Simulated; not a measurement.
# Ge4Rh4Lu4, a composed functional: a self-consistent calculation at fixed positions

Program: an electronic-structure code (development build), plane waves with its own PAW datasets. The cell matches entry 1521569 of the Crystallography Open Database, at 0.987 times its volume per atom.

## Input

Lengths are in Å, energies in eV and positions fractional. Keys for the starting density, mixing and convergence are left out.

```yaml
crystal:
  lattice:
    - [6.706296, 0.0, 0.0]
    - [0.0, 4.197408, 0.0]
    - [0.0, 0.0, 7.459958]
  atoms:
    - { symbol: Ge, position: [0.788, 0.25, 0.607] }
    - { symbol: Ge, position: [0.712, 0.75, 0.107] }
    - { symbol: Ge, position: [0.288, 0.25, 0.893] }
    - { symbol: Ge, position: [0.212, 0.75, 0.393] }
    - { symbol: Rh, position: [0.155, 0.25, 0.561] }
    - { symbol: Rh, position: [0.345, 0.75, 0.061] }
    - { symbol: Rh, position: [0.655, 0.25, 0.939] }
    - { symbol: Rh, position: [0.845, 0.75, 0.439] }
    - { symbol: Lu, position: [0.506, 0.25, 0.301] }
    - { symbol: Lu, position: [0.994, 0.75, 0.801] }
    - { symbol: Lu, position: [0.006, 0.25, 0.199] }
    - { symbol: Lu, position: [0.494, 0.75, 0.699] }
kpoints:
  mp_grid: { grid: [3, 4, 3], shift: [0.5, 0.0, 0.5] }
magnetization:
  spin_polarized: false
scf:
  occupations: { method: fermi_dirac, width: 0.023 }
  lower_state_search: "off"
hamiltonian:
  pseudopotentials: { kind: paw }
  xc: { exchange: rpbe, correlation: lyp }
basis:
  ecutwfc: 420
```

## Result

- Free energy: -101776.0888 eV per cell, -8481.3407 eV per atom (its zero depends on the PAW datasets)
- Energy extrapolated to zero smearing: -101776.0862 eV per cell
- Valence electrons: 224
- k-points at the start of the run: 12
- Spin: not polarised

Electrons near each atom are the smooth valence density's integral over a sphere (radii in Å: Ge 1.40, Rh 1.40, Lu 1.40). The spheres may overlap, only waves up to 11 Å⁻¹ are summed, and the values aren't ionic charges.

| Atom | Electrons |
|---|---|
| Ge 1 | 13.39 |
| Ge 2 | 13.39 |
| Ge 3 | 13.39 |
| Ge 4 | 13.39 |
| Rh 5 | 16.56 |
| Rh 6 | 16.56 |
| Rh 7 | 16.56 |
| Rh 8 | 16.56 |
| Lu 9 | 22.97 |
| Lu 10 | 22.97 |
| Lu 11 | 22.97 |
| Lu 12 | 22.97 |

Long-wave Fourier components of the smooth valence density, as its integral over the cell times exp(-iG·r), in electrons:

| h k l | d, Å | Re | Im |
|---|---|---|---|
| 1 0 1 | 4.987 | -11.8 | 0.00 |
| 1 0 -1 | 4.987 | -11.8 | 0.00 |
| 0 0 2 | 3.730 | -15.8 | 0.00 |
| 0 1 1 | 3.658 | -26.9 | 0.00 |
| 0 1 -1 | 3.658 | 26.9 | 0.00 |
| 2 0 0 | 3.353 | 18.9 | 0.00 |
| 1 0 2 | 3.260 | 10.6 | 0.00 |
| 1 0 -2 | 3.260 | -10.6 | 0.00 |
| 1 1 1 | 3.211 | 3.44 | 0.00 |
| 1 1 -1 | 3.211 | 3.44 | 0.00 |
| 1 -1 1 | 3.211 | -3.44 | 0.00 |
| 1 -1 -1 | 3.211 | -3.44 | 0.00 |
| 2 0 1 | 3.058 | -1.03 | 0.00 |
| 2 0 -1 | 3.058 | 1.03 | 0.00 |

This state isn't known to be the ground state.
